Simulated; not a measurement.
# FeSnTi, PBE: a self-consistent calculation at fixed positions

Program: an electronic-structure code (development build), plane waves with its own PAW datasets. The cell is strained, with displaced atoms. It was generated, and needn't be a real material.

## Input

Lengths are in Å, energies in eV and positions fractional. Keys for the starting density, mixing and convergence are left out.

```yaml
crystal:
  lattice:
    - [0.001535, 3.18368, 3.183977]
    - [3.197314, -0.005063, 3.190575]
    - [3.185417, 3.178381, 0.006834]
  atoms:
    - { symbol: Fe, position: [0.015431, 0.97769, 0.988565] }
    - { symbol: Sn, position: [0.427672, 0.552065, 0.472444] }
    - { symbol: Ti, position: [0.316858, 0.232542, 0.225528] }
kpoints:
  mp_grid: { grid: [5, 5, 5], shift: [0.5, 0.0, 0.0] }
magnetization:
  spin_polarized: false
scf:
  occupations: { method: fermi_dirac }
  lower_state_search: "off"
hamiltonian:
  pseudopotentials: { kind: paw }
  xc: pbe
basis:
  ecutwfc: 420
```

## Result

- Free energy: -13002.1978 eV per cell, -4334.0659 eV per atom (its zero depends on the PAW datasets)
- Energy extrapolated to zero smearing: -13002.1252 eV per cell
- Valence electrons: 42
- k-points at the start of the run: 63
- Spin: not polarised

Electrons near each atom are the smooth valence density's integral over a sphere (radii in Å: Fe 1.40, Sn 1.40, Ti 1.40). The spheres may overlap, only waves up to 11 Å⁻¹ are summed, and the values aren't ionic charges.

| Atom | Electrons |
|---|---|
| Fe 1 | 15.35 |
| Sn 2 | 12.40 |
| Ti 3 | 10.96 |

Long-wave Fourier components of the smooth valence density, as its integral over the cell times exp(-iG·r), in electrons:

| h k l | d, Å | Re | Im |
|---|---|---|---|
| 0 1 0 | 3.688 | 4.47 | -3.45 |
| 1 1 1 | 3.680 | 4.83 | 6.88 |
| 1 0 0 | 3.678 | 0.58 | -13.0 |
| 0 0 1 | 3.670 | 4.53 | -8.99 |
| 0 1 1 | 3.191 | 12.6 | -0.81 |
| 1 1 0 | 3.184 | 13.0 | 3.96 |
| 1 0 1 | 3.183 | 11.4 | 6.77 |
| 1 2 1 | 2.259 | 20.6 | 1.95 |
| 1 -1 0 | 2.257 | 18.2 | -0.73 |
| 2 1 1 | 2.251 | 18.4 | 1.29 |
| 0 1 -1 | 2.251 | 20.1 | -2.48 |
| 1 1 2 | 2.250 | 20.1 | 4.46 |
| 1 0 -1 | 2.249 | 19.7 | -2.91 |
| 0 2 1 | 1.927 | 1.55 | 9.28 |

This state isn't known to be the ground state.
